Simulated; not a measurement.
# Sb2Pd2, a composed functional: a self-consistent calculation at fixed positions

Program: an electronic-structure code (development build), plane waves with its own PAW datasets. The cell is strained, with displaced atoms. It was generated, and needn't be a real material.

## Input

Lengths are in Å, energies in eV and positions fractional. Keys for the starting density, mixing and convergence are left out.

```yaml
crystal:
  lattice:
    - [1.986239, 3.677631, -0.018891]
    - [-2.106373, 3.74699, -0.090423]
    - [0.098136, -0.086585, 5.623087]
  atoms:
    - { symbol: Sb, position: [0.343666, 0.301881, 0.243244] }
    - { symbol: Sb, position: [0.654886, 0.696941, 0.770891] }
    - { symbol: Pd, position: [0.009501, 0.011005, 0.986407], spin: 1.0 }
    - { symbol: Pd, position: [0.054245, 0.975616, 0.49138], spin: -1.0 }
kpoints:
  mp_grid: { grid: [3, 3, 2], shift: [0, 0, 0] }
magnetization:
  spin_polarized: true
scf:
  occupations: { method: methfessel_paxton, width: 0.0781 }
hamiltonian:
  pseudopotentials: { kind: paw }
  xc: { exchange: pbesol, correlation: pbesol, exx: { coeff: 0.449 } }
basis:
  ecutwfc: 420
```

## Result

The hybrid ran on the mesh above. Its free energy and density were then corrected to a 5×5×3 mesh, by adding the change that a PBEsol run showed between the two meshes.

- Free energy: -26795.3613 eV per cell, -6698.8403 eV per atom (its zero depends on the PAW datasets)
- Valence electrons: 66
- k-points at the start of the run: 10
- Spin: collinear
- Total spin moment of the cell: about -0.1 μB

Electrons near each atom are the smooth valence density's integral over a sphere (radii in Å: Sb 1.40, Pd 1.40). The spheres may overlap, only waves up to 11 Å⁻¹ are summed, and the values aren't ionic charges. The spin moments are the program's own, from other spheres that don't overlap.

| Atom | Electrons | Spin moment, μB |
|---|---|---|
| Sb 1 | 13.00 | -0.01 |
| Sb 2 | 13.04 | -0.01 |
| Pd 3 | 17.54 | -0.03 |
| Pd 4 | 17.41 | -0.04 |

Long-wave Fourier components of the smooth valence density, as its integral over the cell times exp(-iG·r), in electrons:

| h k l | d, Å | Re | Im |
|---|---|---|---|
| 0 0 1 | 5.619 | 2.12 | 0.40 |
| 1 1 0 | 3.709 | 14.2 | -4.36 |
| 0 1 0 | 3.631 | 19.8 | 1.09 |
| 1 0 0 | 3.533 | 14.3 | -5.24 |
| 1 1 -1 | 3.138 | -15.4 | -0.48 |
| 0 1 -1 | 3.114 | 16.5 | -2.26 |
| 1 1 1 | 3.055 | 13.3 | 0.58 |
| 1 0 1 | 3.012 | -14.9 | 4.27 |
| 0 1 1 | 2.990 | -16.8 | -1.53 |
| 1 0 -1 | 2.970 | 14.3 | 3.45 |
| 0 0 2 | 2.809 | 5.60 | 4.57 |
| 1 1 -2 | 2.272 | 23.0 | -4.61 |
| 0 1 -2 | 2.272 | 23.9 | -1.09 |
| 1 0 2 | 2.216 | 22.1 | -1.48 |

This state isn't known to be the ground state.
